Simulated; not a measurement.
# Ag2P2CaEu, PBE: a self-consistent calculation at fixed positions

Program: an electronic-structure code (development build), plane waves with its own PAW datasets. The cell is a crystal's, with a point defect. It was generated, and needn't be a real material.

## Input

Lengths are in Å, energies in eV and positions fractional. Keys for the starting density, mixing and convergence are left out.

```yaml
crystal:
  lattice:
    - [2.20279, 3.78936, -0.014294]
    - [-2.166661, 3.768501, -0.019037]
    - [0.008695, -0.035278, 8.041109]
  atoms:
    - { symbol: Ag, position: [0.349059, 0.340784, 0.740319] }
    - { symbol: Ag, position: [0.59625, 0.713063, 0.249766] }
    - { symbol: P, position: [0.365237, 0.272505, 0.268947] }
    - { symbol: P, position: [0.649712, 0.611881, 0.777606] }
    - { symbol: Ca, position: [0.040991, 0.955615, 0.022482] }
    - { symbol: Eu, position: [0.004793, 0.937984, 0.506751] }
kpoints:
  mp_grid: { grid: [5, 5, 3], shift: [0.5, 0.5, 0.5] }
magnetization:
  spin_polarized: false
scf:
  occupations: { method: fermi_dirac }
  lower_state_search: "off"
hamiltonian:
  pseudopotentials: { kind: paw }
  xc: pbe
total_charge: -2
basis:
  ecutwfc: 420
```

## Result

- Free energy: -27248.2085 eV per cell, -4541.3681 eV per atom (its zero depends on the PAW datasets)
- Energy extrapolated to zero smearing: -27247.7468 eV per cell
- Valence electrons: 77
- k-points at the start of the run: 38
- Spin: not polarised

Electrons near each atom are the smooth valence density's integral over a sphere (radii in Å: Ag 1.40, P 1.39, Ca 1.40, Eu 1.40). The spheres may overlap, only waves up to 11 Å⁻¹ are summed, and the values aren't ionic charges.

| Atom | Electrons |
|---|---|
| Ag 1 | 18.48 |
| Ag 2 | 18.57 |
| P 3 | 4.97 |
| P 4 | 4.82 |
| Ca 5 | 8.62 |
| Eu 6 | 14.97 |

Long-wave Fourier components of the smooth valence density, as its integral over the cell times exp(-iG·r), in electrons:

| h k l | d, Å | Re | Im |
|---|---|---|---|
| 0 0 1 | 8.041 | -7.36 | -0.68 |
| 0 0 2 | 4.020 | -16.6 | -3.17 |
| 1 0 0 | 3.798 | -5.88 | -5.47 |
| 1 1 0 | 3.779 | 4.83 | 3.54 |
| 0 1 0 | 3.767 | 3.42 | 7.19 |
| 1 0 -1 | 3.438 | -19.6 | -3.10 |
| 1 1 -1 | 3.432 | 18.2 | -5.97 |
| 1 0 1 | 3.431 | 10.8 | 3.07 |
| 0 1 -1 | 3.420 | -25.1 | 5.02 |
| 1 1 1 | 3.408 | -25.0 | -4.26 |
| 0 1 1 | 3.403 | 17.3 | -7.21 |
| 1 1 -2 | 2.766 | 21.1 | 5.45 |
| 1 0 -2 | 2.764 | 33.8 | 3.06 |
| 0 1 -2 | 2.758 | 23.7 | 5.38 |

This state isn't known to be the ground state.
